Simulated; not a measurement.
# NiF6Pt, PBE: a self-consistent calculation at fixed positions

Program: an electronic-structure code (development build), plane waves with its own PAW datasets. The cell is strained, with displaced atoms. It was generated, and needn't be a real material.

## Input

Lengths are in Å, energies in eV and positions fractional. Keys for the starting density, mixing and convergence are left out.

```yaml
crystal:
  lattice:
    - [4.9567, 0.021844, 0.037527]
    - [-2.459433, 4.169942, -0.039036]
    - [-2.437334, 1.361047, 4.536081]
  atoms:
    - { symbol: Ni, position: [0.483419, 0.522823, 0.502294] }
    - { symbol: F, position: [0.248181, 0.144611, 0.762363] }
    - { symbol: F, position: [0.864143, 0.359562, 0.775642] }
    - { symbol: F, position: [0.628834, 0.732649, 0.758644] }
    - { symbol: F, position: [0.772286, 0.889952, 0.24472] }
    - { symbol: F, position: [0.092997, 0.589329, 0.257862] }
    - { symbol: F, position: [0.359666, 0.199053, 0.249737] }
    - { symbol: Pt, position: [0.04456, 0.032598, 0.996849] }
kpoints:
  mp_grid: { grid: [5, 5, 4], shift: [0.5, 0.0, 0.5] }
magnetization:
  spin_polarized: false
scf:
  occupations: { method: fermi_dirac }
  lower_state_search: "off"
hamiltonian:
  pseudopotentials: { kind: paw }
  xc: pbe
basis:
  ecutwfc: 420
```

## Result

- Free energy: -23203.3508 eV per cell, -2900.4189 eV per atom (its zero depends on the PAW datasets)
- Energy extrapolated to zero smearing: -23203.2364 eV per cell
- Valence electrons: 78
- k-points at the start of the run: 50
- Spin: not polarised

Electrons near each atom are the smooth valence density's integral over a sphere (radii in Å: Ni 1.38, F 0.96, Pt 1.40). The spheres may overlap, only waves up to 11 Å⁻¹ are summed, and the values aren't ionic charges.

| Atom | Electrons |
|---|---|
| Ni 1 | 18.25 |
| F 2 | 6.97 |
| F 3 | 6.76 |
| F 4 | 6.78 |
| F 5 | 6.73 |
| F 6 | 6.71 |
| F 7 | 7.00 |
| Pt 8 | 18.89 |

Long-wave Fourier components of the smooth valence density, as its integral over the cell times exp(-iG·r), in electrons:

| h k l | d, Å | Re | Im |
|---|---|---|---|
| 0 0 1 | 4.561 | 0.12 | 0.38 |
| 1 0 0 | 4.095 | -0.37 | -4.18 |
| 1 -1 -1 | 4.035 | -0.31 | -7.03 |
| 0 1 0 | 4.009 | -1.46 | -2.51 |
| 1 -1 0 | 3.638 | 31.2 | 1.98 |
| 1 0 -1 | 3.615 | 30.8 | 1.17 |
| 0 1 1 | 3.552 | 30.6 | -7.44 |
| 1 0 1 | 2.683 | 18.0 | -2.44 |
| 0 1 -1 | 2.660 | 17.9 | -2.63 |
| 1 -1 -2 | 2.641 | 16.6 | 4.25 |
| 2 -1 -1 | 2.478 | 4.64 | -0.25 |
| 1 1 0 | 2.439 | 4.73 | -5.67 |
| 1 -2 -1 | 2.420 | 10.1 | 8.36 |
| 1 -1 1 | 2.319 | -4.05 | -1.65 |

This state isn't known to be the ground state.
